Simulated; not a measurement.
# O6Ba2MoCo, PBE +U: a self-consistent calculation at fixed positions

Program: an electronic-structure code (development build), plane waves with its own PAW datasets. The cell is strained, with displaced atoms. It was generated, and needn't be a real material.

## Input

Lengths are in Å, energies in eV and positions fractional. Keys for the starting density, mixing and convergence are left out.

```yaml
crystal:
  lattice:
    - [0.005624, 4.075124, 4.076568]
    - [4.083105, -0.00209, 4.084282]
    - [4.076073, 4.075805, 0.004942]
  atoms:
    - { symbol: O, position: [0.747917, 0.257453, 0.26241], spin: 0.0 }
    - { symbol: O, position: [0.248977, 0.757285, 0.263997], spin: 0.0 }
    - { symbol: O, position: [0.238451, 0.756107, 0.74272], spin: 0.0 }
    - { symbol: O, position: [0.728365, 0.251738, 0.746401], spin: 0.0 }
    - { symbol: O, position: [0.254259, 0.274588, 0.748885], spin: 0.0 }
    - { symbol: O, position: [0.711299, 0.761098, 0.230507], spin: 0.0 }
    - { symbol: Ba, position: [0.25228, 0.275704, 0.23841], spin: 0.0 }
    - { symbol: Ba, position: [0.799121, 0.751917, 0.720189], spin: 0.0 }
    - { symbol: Mo, position: [0.504909, 0.512052, 0.502629], spin: 2.0 }
    - { symbol: Co, position: [0.034158, 0.997268, 0.974379], spin: -3.0 }
kpoints:
  mp_grid: { grid: [4, 4, 4], shift: [0.0, 0.5, 0.0] }
magnetization:
  spin_polarized: true
scf:
  occupations: { method: fermi_dirac }
hamiltonian:
  pseudopotentials: { kind: paw }
  xc: pbe
  hubbard:
    projectors: atomic
    sites:
      - { species: Co, l: d, u_eff: 5.5 }
      - { species: Mo, l: d, u_eff: 2.97 }
basis:
  ecutwfc: 420
```

## Result

- Free energy: -25387.5003 eV per cell, -2538.7500 eV per atom (its zero depends on the PAW datasets)
- Energy extrapolated to zero smearing: -25387.5003 eV per cell
- Valence electrons: 87
- k-points at the start of the run: 32
- Spin: collinear
- Total spin moment of the cell: about -3.0 μB

Electrons near each atom are the smooth valence density's integral over a sphere (radii in Å: O 0.95, Ba 1.40, Mo 1.40, Co 1.39). The spheres may overlap, only waves up to 11 Å⁻¹ are summed, and the values aren't ionic charges. The spin moments are the program's own, from other spheres that don't overlap.

| Atom | Electrons | Spin moment, μB |
|---|---|---|
| O 1 | 5.64 | -0.02 |
| O 2 | 5.69 | -0.03 |
| O 3 | 5.73 | -0.03 |
| O 4 | 5.69 | -0.02 |
| O 5 | 5.70 | -0.03 |
| O 6 | 5.69 | -0.02 |
| Ba 7 | 7.40 | 0.00 |
| Ba 8 | 7.44 | 0.00 |
| Mo 9 | 13.45 | -0.03 |
| Co 10 | 16.46 | -2.52 |

Long-wave Fourier components of the smooth valence density, as its integral over the cell times exp(-iG·r), in electrons:

| h k l | d, Å | Re | Im |
|---|---|---|---|
| 0 1 0 | 4.714 | 2.96 | 1.15 |
| 1 1 1 | 4.711 | -1.02 | 0.48 |
| 0 0 1 | 4.704 | 2.63 | 2.47 |
| 1 0 0 | 4.702 | 3.81 | -3.31 |
| 1 1 0 | 4.078 | 23.5 | -0.64 |
| 0 1 1 | 4.077 | 23.0 | 0.61 |
| 1 0 1 | 4.077 | 23.0 | 0.77 |
| 1 2 1 | 2.888 | 16.9 | -2.16 |
| 0 1 -1 | 2.884 | 16.7 | -2.26 |
| 1 -1 0 | 2.883 | 16.3 | -2.67 |
| 1 1 2 | 2.882 | 16.6 | 2.11 |
| 2 1 1 | 2.882 | 17.0 | -7.73 |
| 1 0 -1 | 2.879 | 15.7 | -6.36 |
| 1 2 0 | 2.462 | 7.22 | -1.03 |

This state isn't known to be the ground state.
